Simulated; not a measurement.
# Sn2Ge2O7, a composed functional: a self-consistent calculation at fixed positions

Program: an electronic-structure code (development build), plane waves with its own PAW datasets. The cell is a known structure type with other elements put in, then strained and with its atoms displaced. It was generated, and needn't be a real material.

## Input

Lengths are in Å, energies in eV and positions fractional. Keys for the starting density, mixing and convergence are left out.

```yaml
crystal:
  lattice:
    - [3.371169, 4.45573, -0.00688]
    - [3.347504, -4.4378, 0.001226]
    - [1.080012, 0.007308, -4.859136]
  atoms:
    - { symbol: Sn, position: [0.30196, 0.684419, 0.996008] }
    - { symbol: Sn, position: [0.68966, 0.320134, 0.011763] }
    - { symbol: Ge, position: [0.264857, 0.244208, 0.589509] }
    - { symbol: Ge, position: [0.749483, 0.766296, 0.393022] }
    - { symbol: O, position: [0.01843, 0.977908, 0.516219] }
    - { symbol: O, position: [0.401961, 0.378704, 0.266762] }
    - { symbol: O, position: [0.552378, 0.593185, 0.743974] }
    - { symbol: O, position: [0.414041, 0.057615, 0.744673] }
    - { symbol: O, position: [0.918184, 0.60721, 0.230583] }
    - { symbol: O, position: [0.596201, 0.92298, 0.194086] }
    - { symbol: O, position: [0.072892, 0.435866, 0.792792] }
kpoints:
  mp_grid: { grid: [4, 4, 4], shift: [0.0, 0.0, 0.0] }
magnetization:
  spin_polarized: false
scf:
  occupations: { method: fermi_dirac }
  lower_state_search: "off"
hamiltonian:
  pseudopotentials: { kind: paw }
  xc: { exchange: { pbe: 0.64, slater: 0.36 }, correlation: vwn5 }
basis:
  ecutwfc: 420
```

## Result

- Free energy: -24570.4906 eV per cell, -2233.6810 eV per atom (its zero depends on the PAW datasets)
- Energy extrapolated to zero smearing: -24570.4579 eV per cell
- Valence electrons: 98
- k-points at the start of the run: 36
- Spin: not polarised

Electrons near each atom are the smooth valence density's integral over a sphere (radii in Å: Sn 1.40, Ge 1.40, O 0.95). The spheres may overlap, only waves up to 11 Å⁻¹ are summed, and the values aren't ionic charges.

| Atom | Electrons |
|---|---|
| Sn 1 | 12.48 |
| Sn 2 | 12.37 |
| Ge 3 | 14.89 |
| Ge 4 | 14.83 |
| O 5 | 5.74 |
| O 6 | 5.91 |
| O 7 | 5.78 |
| O 8 | 5.81 |
| O 9 | 5.84 |
| O 10 | 5.81 |
| O 11 | 5.70 |

Long-wave Fourier components of the smooth valence density, as its integral over the cell times exp(-iG·r), in electrons:

| h k l | d, Å | Re | Im |
|---|---|---|---|
| 1 0 0 | 5.290 | -12.5 | -1.62 |
| 0 1 0 | 5.266 | -9.93 | 1.96 |
| 0 0 1 | 4.858 | 0.27 | -0.76 |
| 1 -1 0 | 4.447 | 11.9 | -2.07 |
| 1 0 1 | 3.942 | 8.86 | 1.25 |
| 0 1 1 | 3.927 | 0.13 | 0.75 |
| 1 0 -1 | 3.299 | -26.3 | 2.87 |
| 0 1 -1 | 3.296 | -26.1 | 1.31 |
| 1 -1 1 | 3.283 | -36.5 | 0.66 |
| 1 1 0 | 3.279 | -12.8 | 3.54 |
| 1 -1 -1 | 3.277 | -34.0 | 5.32 |
| 1 1 1 | 3.042 | 33.8 | 1.59 |
| 2 -1 0 | 2.706 | 5.90 | -2.18 |
| 1 -2 0 | 2.696 | 14.4 | -0.39 |

This state isn't known to be the ground state.
